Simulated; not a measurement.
# GdTl3, r2SCAN: a self-consistent calculation at fixed positions

Program: an electronic-structure code (development build), plane waves with its own PAW datasets. The cell matches entry 1523857 of the Crystallography Open Database, at 1.016 times its volume per atom.

## Input

Lengths are in Å, energies in eV and positions fractional. Keys for the starting density, mixing and convergence are left out.

```yaml
crystal:
  lattice:
    - [4.71448142, 0.0, 0.0]
    - [0.0, 4.71448142, 0.0]
    - [0.0, 0.0, 4.71448142]
  atoms:
    - { symbol: Gd, position: [0.0, 0.0, 0.0] }
    - { symbol: Tl, position: [0.0, 0.5, 0.5] }
    - { symbol: Tl, position: [0.5, 0.0, 0.5] }
    - { symbol: Tl, position: [0.5, 0.5, 0.0] }
kpoints:
  mp_grid: { grid: [4, 4, 4], shift: [0.5, 0.5, 0.5] }
magnetization:
  spin_polarized: false
scf:
  occupations: { method: cold, width: 0.0244 }
hamiltonian:
  pseudopotentials: { kind: paw }
  xc: r2scan
basis:
  ecutwfc: 500
```

## Result

- Free energy: -43715.3074 eV per cell, -10928.8268 eV per atom (its zero depends on the PAW datasets)
- Energy extrapolated to zero smearing: -43715.3073 eV per cell
- Valence electrons: 57
- k-points at the start of the run: 32 (the crystal's symmetry wasn't imposed)
- Spin: not polarised

Electrons near each atom are the smooth valence density's integral over a sphere (radii in Å: Gd 1.40, Tl 1.40). The spheres may overlap, only waves up to 11 Å⁻¹ are summed, and the values aren't ionic charges.

| Atom | Electrons |
|---|---|
| Gd 1 | 15.86 |
| Tl 2 | 11.36 |
| Tl 3 | 11.36 |
| Tl 4 | 11.36 |

Long-wave Fourier components of the smooth valence density, as its integral over the cell times exp(-iG·r), in electrons:

| h k l | d, Å | Re | Im |
|---|---|---|---|
| 0 0 1 | 4.715 | 4.19 | 0.00 |
| 0 1 0 | 4.715 | 4.19 | 0.00 |
| 1 0 0 | 4.715 | 4.19 | 0.00 |
| 0 1 1 | 3.334 | 3.66 | 0.00 |
| 0 1 -1 | 3.334 | 3.67 | 0.00 |
| 1 0 1 | 3.334 | 3.66 | 0.00 |
| 1 0 -1 | 3.334 | 3.67 | 0.00 |
| 1 1 0 | 3.334 | 3.67 | 0.00 |
| 1 -1 0 | 3.334 | 3.66 | 0.00 |
| 1 1 1 | 2.722 | 28.1 | 0.00 |
| 1 1 -1 | 2.722 | 28.1 | 0.00 |
| 1 -1 1 | 2.722 | 28.1 | 0.00 |
| 1 -1 -1 | 2.722 | 28.1 | 0.00 |
| 0 0 2 | 2.357 | 23.5 | 0.00 |

This state isn't known to be the ground state.
